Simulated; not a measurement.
# Br4Rb2I2Pd, PBE: a self-consistent calculation at fixed positions

Program: an electronic-structure code (development build), plane waves with its own PAW datasets. The cell is strained, with displaced atoms. It was generated, and needn't be a real material.

## Input

Lengths are in Å, energies in eV and positions fractional. Keys for the starting density, mixing and convergence are left out.

```yaml
crystal:
  lattice:
    - [-4.146821, 4.312149, 4.528343]
    - [4.221964, -4.252759, 4.543025]
    - [3.974477, 4.080416, -4.472988]
  atoms:
    - { symbol: Br, position: [0.199084, 0.163791, 0.361197] }
    - { symbol: Br, position: [0.167369, 0.82564, 0.943128] }
    - { symbol: Br, position: [0.787731, 0.765325, 0.560663] }
    - { symbol: Br, position: [0.80834, 0.197067, 0.025761] }
    - { symbol: Rb, position: [0.239134, 0.754998, 0.495517] }
    - { symbol: Rb, position: [0.744937, 0.25797, 0.54266] }
    - { symbol: I, position: [0.31852, 0.380008, 0.98945] }
    - { symbol: I, position: [0.637758, 0.657278, 0.982425] }
    - { symbol: Pd, position: [0.977172, 0.981624, 0.988948] }
kpoints:
  mp_grid: { grid: [3, 3, 3], shift: [0.0, 0.0, 0.0] }
magnetization:
  spin_polarized: false
scf:
  occupations: { method: fermi_dirac }
  lower_state_search: "off"
hamiltonian:
  pseudopotentials: { kind: paw }
  xc: pbe
basis:
  ecutwfc: 420
```

## Result

- Free energy: -39672.0491 eV per cell, -4408.0055 eV per atom (its zero depends on the PAW datasets)
- Energy extrapolated to zero smearing: -39672.0464 eV per cell
- Valence electrons: 98
- k-points at the start of the run: 14
- Spin: not polarised

Electrons near each atom are the smooth valence density's integral over a sphere (radii in Å: Br 1.40, Rb 1.40, I 1.40, Pd 1.40). The spheres may overlap, only waves up to 11 Å⁻¹ are summed, and the values aren't ionic charges.

| Atom | Electrons |
|---|---|
| Br 1 | 6.37 |
| Br 2 | 6.49 |
| Br 3 | 6.13 |
| Br 4 | 6.22 |
| Rb 5 | 7.44 |
| Rb 6 | 7.43 |
| I 7 | 15.05 |
| I 8 | 15.04 |
| Pd 9 | 18.02 |

Long-wave Fourier components of the smooth valence density, as its integral over the cell times exp(-iG·r), in electrons:

| h k l | d, Å | Re | Im |
|---|---|---|---|
| 1 0 0 | 6.200 | 8.44 | 0.65 |
| 0 1 0 | 6.131 | 4.86 | 4.53 |
| 0 1 -1 | 6.116 | 6.33 | 3.03 |
| 1 0 -1 | 6.027 | 8.31 | -0.14 |
| 1 -1 0 | 5.986 | 33.6 | 3.33 |
| 0 0 1 | 5.741 | 32.8 | 4.14 |
| 1 1 -1 | 4.535 | 12.7 | 1.14 |
| 1 -1 1 | 4.193 | 37.6 | 8.06 |
| 1 -1 -1 | 4.095 | 35.5 | 8.33 |
| 0 2 -1 | 3.620 | 22.6 | 6.31 |
| 2 0 -1 | 3.610 | 13.7 | 1.61 |
| 1 1 0 | 3.596 | 17.3 | 1.71 |
| 1 1 -2 | 3.522 | 15.1 | 5.27 |
| 2 -1 0 | 3.508 | -1.71 | -3.33 |

This state isn't known to be the ground state.
